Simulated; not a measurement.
# Ni2F3, PBE: a self-consistent calculation at fixed positions

Program: an electronic-structure code (development build), plane waves with its own PAW datasets. The cell is a crystal's, with a point defect. It was generated, and needn't be a real material.

## Input

Lengths are in Å, energies in eV and positions fractional. Keys for the starting density, mixing and convergence are left out.

```yaml
crystal:
  lattice:
    - [4.493626, -0.04579, 0.037918]
    - [-0.04579, 4.759934, 0.039499]
    - [0.025147, 0.026195, 3.120097]
  atoms:
    - { symbol: Ni, position: [0.998573, 0.016241, 0.005534], spin: 2, spin_axis: [0.94539, -0.14084, 0.29393] }
    - { symbol: Ni, position: [0.492861, 0.503042, 0.477015], spin: 2, spin_axis: [-0.56405, 0.7483, 0.34913] }
    - { symbol: F, position: [0.199483, 0.800688, 0.504719] }
    - { symbol: F, position: [0.685881, 0.712568, 0.990444] }
    - { symbol: F, position: [0.80726, 0.197253, 0.491492] }
kpoints:
  mp_grid: { grid: [4, 4, 6], shift: [0.5, 0.0, 0.0] }
magnetization:
  noncollinear: true
  spin_orbit: false
scf:
  occupations: { method: fermi_dirac }
hamiltonian:
  pseudopotentials: { kind: paw }
  xc: pbe
basis:
  ecutwfc: 420
```

## Result

- Free energy: -14102.2301 eV per cell, -2820.4460 eV per atom (its zero depends on the PAW datasets)
- Energy extrapolated to zero smearing: -14102.2136 eV per cell
- Valence electrons: 57
- k-points at the start of the run: 48
- Spin: spinor wavefunctions
- Total spin moment of the cell: about (1.5, 1.7, 2.0) μB

Electrons near each atom are the smooth valence density's integral over a sphere (radii in Å: Ni 1.38, F 0.96). The spheres may overlap, only waves up to 11 Å⁻¹ are summed, and the values aren't ionic charges. The spin moments are the program's own, under a smooth weight round each atom that overlaps its neighbours', so an atom can show some of a neighbour's spin and they needn't add up to the total.

| Atom | Electrons | Spin moment (x, y, z), μB |
|---|---|---|
| Ni 1 | 17.46 | 0.74, 0.81, 0.95 |
| Ni 2 | 17.37 | 0.67, 0.73, 0.86 |
| F 3 | 6.71 | 0.10, 0.12, 0.14 |
| F 4 | 6.72 | 0.11, 0.12, 0.15 |
| F 5 | 6.72 | 0.11, 0.12, 0.14 |

Long-wave Fourier components of the smooth valence density, as its integral over the cell times exp(-iG·r), in electrons:

| h k l | d, Å | Re | Im |
|---|---|---|---|
| 0 1 0 | 4.759 | 2.47 | 4.95 |
| 1 0 0 | 4.492 | 1.69 | 5.13 |
| 1 -1 0 | 3.300 | 24.6 | 3.65 |
| 1 1 0 | 3.235 | 34.4 | -4.49 |
| 0 0 1 | 3.119 | -5.42 | -2.26 |
| 0 1 1 | 2.629 | 20.0 | 4.62 |
| 0 1 -1 | 2.589 | 21.2 | 2.04 |
| 1 0 1 | 2.583 | 19.6 | 6.53 |
| 1 0 -1 | 2.542 | 19.4 | 4.08 |
| 0 2 0 | 2.379 | 12.0 | -5.09 |
| 1 1 1 | 2.272 | -12.3 | -6.33 |
| 1 -1 1 | 2.268 | 11.9 | -0.63 |
| 1 -1 -1 | 2.266 | 11.2 | 2.84 |
| 2 0 0 | 2.246 | 12.9 | -1.66 |

This state isn't known to be the ground state.
